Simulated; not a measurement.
# SeLi2, r2SCAN with spin-orbit coupling: a self-consistent calculation at fixed positions

Program: an electronic-structure code (development build), plane waves with its own PAW datasets. The cell is a known structure type with other elements put in, then strained and with its atoms displaced. It was generated, and needn't be a real material.

## Input

Lengths are in Å, energies in eV and positions fractional. Keys for the starting density, mixing and convergence are left out.

```yaml
crystal:
  lattice:
    - [0.023661, 3.171937, 3.146997]
    - [3.208758, -0.001508, 3.172166]
    - [3.147451, 3.135799, 0.059798]
  atoms:
    - { symbol: Se, position: [0.995227, 0.005991, 0.994677] }
    - { symbol: Li, position: [0.258478, 0.24445, 0.237063] }
    - { symbol: Li, position: [0.742995, 0.764665, 0.740914] }
kpoints:
  mp_grid: { grid: [5, 5, 5], shift: [0.5, 0.0, 0.5] }
magnetization:
  noncollinear: true
  spin_orbit: true
scf:
  occupations: { method: fermi_dirac, width: 0.045 }
hamiltonian:
  pseudopotentials: { kind: paw_fr }
  xc: r2scan
basis:
  ecutwfc: 500
```

## Result

- Free energy: -5889.2584 eV per cell, -1963.0861 eV per atom (its zero depends on the PAW datasets)
- Energy extrapolated to zero smearing: -5889.2584 eV per cell
- Valence electrons: 22
- k-points at the start of the run: 63
- Spin: spinor wavefunctions, with every site's spin moment under 0.01 μB

Electrons near each atom are the smooth valence density's integral over a sphere (radii in Å: Se 1.40, Li 1.40). The spheres may overlap, only waves up to 11 Å⁻¹ are summed, and the values aren't ionic charges.

| Atom | Electrons |
|---|---|
| Se 1 | 15.10 |
| Li 2 | 2.55 |
| Li 3 | 2.55 |

Long-wave Fourier components of the smooth valence density, as its integral over the cell times exp(-iG·r), in electrons:

| h k l | d, Å | Re | Im |
|---|---|---|---|
| 0 1 0 | 3.671 | 12.6 | -0.47 |
| 1 1 1 | 3.669 | 12.2 | 0.31 |
| 1 0 0 | 3.632 | 12.1 | 0.37 |
| 0 0 1 | 3.577 | 12.2 | 0.41 |
| 0 1 1 | 3.165 | 7.61 | -0.20 |
| 1 0 1 | 3.154 | 7.57 | 0.48 |
| 1 1 0 | 3.129 | 7.53 | 0.04 |
| 1 2 1 | 2.256 | 11.8 | -0.08 |
| 1 -1 0 | 2.248 | 11.8 | 0.66 |
| 2 1 1 | 2.234 | 11.7 | 0.58 |
| 1 1 2 | 2.221 | 11.6 | 0.84 |
| 0 1 -1 | 2.209 | 11.6 | -0.91 |
| 1 0 -1 | 2.196 | 11.6 | -0.26 |
| 0 2 1 | 1.925 | 6.97 | -0.32 |

This state isn't known to be the ground state.
